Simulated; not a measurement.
# Fe2O4Au2, r2SCAN with spin-orbit coupling: a self-consistent calculation at fixed positions

Program: an electronic-structure code (development build), plane waves with its own PAW datasets. The cell is a known structure type with other elements put in, then strained and with its atoms displaced. It was generated, and needn't be a real material.

## Input

Lengths are in Å, energies in eV and positions fractional. Keys for the starting density, mixing and convergence are left out.

```yaml
crystal:
  lattice:
    - [1.616094, 2.654459, 0.015462]
    - [-1.505043, 2.590343, 0.083784]
    - [-0.278659, 0.233705, 12.19772]
  atoms:
    - { symbol: Fe, position: [0.002648, 0.979981, 0.001052], spin: 4, spin_axis: [-0.02284, 0.01915, 0.99956] }
    - { symbol: Fe, position: [0.002974, 0.99089, 0.496261], spin: -4, spin_axis: [-0.02284, 0.01915, 0.99956] }
    - { symbol: O, position: [0.332624, 0.349157, 0.084615] }
    - { symbol: O, position: [0.662756, 0.674608, 0.58242] }
    - { symbol: O, position: [0.338574, 0.334838, 0.416746] }
    - { symbol: O, position: [0.652522, 0.671837, 0.918148] }
    - { symbol: Au, position: [0.328656, 0.339437, 0.250544] }
    - { symbol: Au, position: [0.65567, 0.676584, 0.75216] }
kpoints:
  mp_grid: { grid: [7, 7, 2], shift: [0.5, 0.5, 0.0] }
magnetization:
  noncollinear: true
  spin_orbit: true
scf:
  occupations: { method: fermi_dirac }
hamiltonian:
  pseudopotentials: { kind: paw_fr }
  xc: r2scan
basis:
  ecutwfc: 500
```

## Result

- Free energy: -37518.2894 eV per cell, -4689.7862 eV per atom (its zero depends on the PAW datasets)
- Energy extrapolated to zero smearing: -37518.2605 eV per cell
- Valence electrons: 94
- k-points at the start of the run: 98
- Spin: spinor wavefunctions
- Total spin moment of the cell: about (0.0, 0.0, 0.0) μB

Electrons near each atom are the smooth valence density's integral over a sphere (radii in Å: Fe 1.40, O 0.95, Au 1.40). The spheres may overlap, only waves up to 11 Å⁻¹ are summed, and the values aren't ionic charges. The spin moments are the program's own, under a smooth weight round each atom that overlaps its neighbours', so an atom can show some of a neighbour's spin and they needn't add up to the total.

| Atom | Electrons | Spin moment (x, y, z), μB |
|---|---|---|
| Fe 1 | 15.72 | -0.09, 0.08, 3.96 |
| Fe 2 | 15.68 | 0.09, -0.08, -3.98 |
| O 3 | 5.77 | -0.01, 0.01, 0.65 |
| O 4 | 5.73 | 0.01, -0.01, -0.62 |
| O 5 | 5.78 | 0.01, -0.01, -0.66 |
| O 6 | 5.76 | -0.01, 0.01, 0.63 |
| Au 7 | 17.94 | 0.00, 0.00, 0.00 |
| Au 8 | 17.89 | 0.00, 0.00, 0.01 |

Long-wave Fourier components of the smooth valence density, as its integral over the cell times exp(-iG·r), in electrons:

| h k l | d, Å | Re | Im |
|---|---|---|---|
| 0 0 1 | 12.182 | 0.17 | -0.58 |
| 0 0 2 | 6.091 | 6.56 | 0.96 |
| 0 0 3 | 4.061 | -0.48 | -1.13 |
| 0 0 4 | 3.045 | 37.6 | 0.04 |
| 1 0 0 | 2.731 | 1.30 | -1.11 |
| 1 0 -1 | 2.676 | 24.6 | 1.29 |
| 1 0 1 | 2.653 | -24.6 | -1.28 |
| 0 1 0 | 2.629 | 2.38 | 2.79 |
| 1 1 0 | 2.619 | 3.03 | 1.75 |
| 0 1 1 | 2.602 | -24.8 | 1.98 |
| 1 1 1 | 2.582 | 24.8 | 0.01 |
| 1 1 -1 | 2.540 | -23.7 | 0.96 |
| 0 1 -1 | 2.539 | 23.4 | 0.08 |
| 1 0 -2 | 2.510 | 26.0 | 0.29 |

This state isn't known to be the ground state.
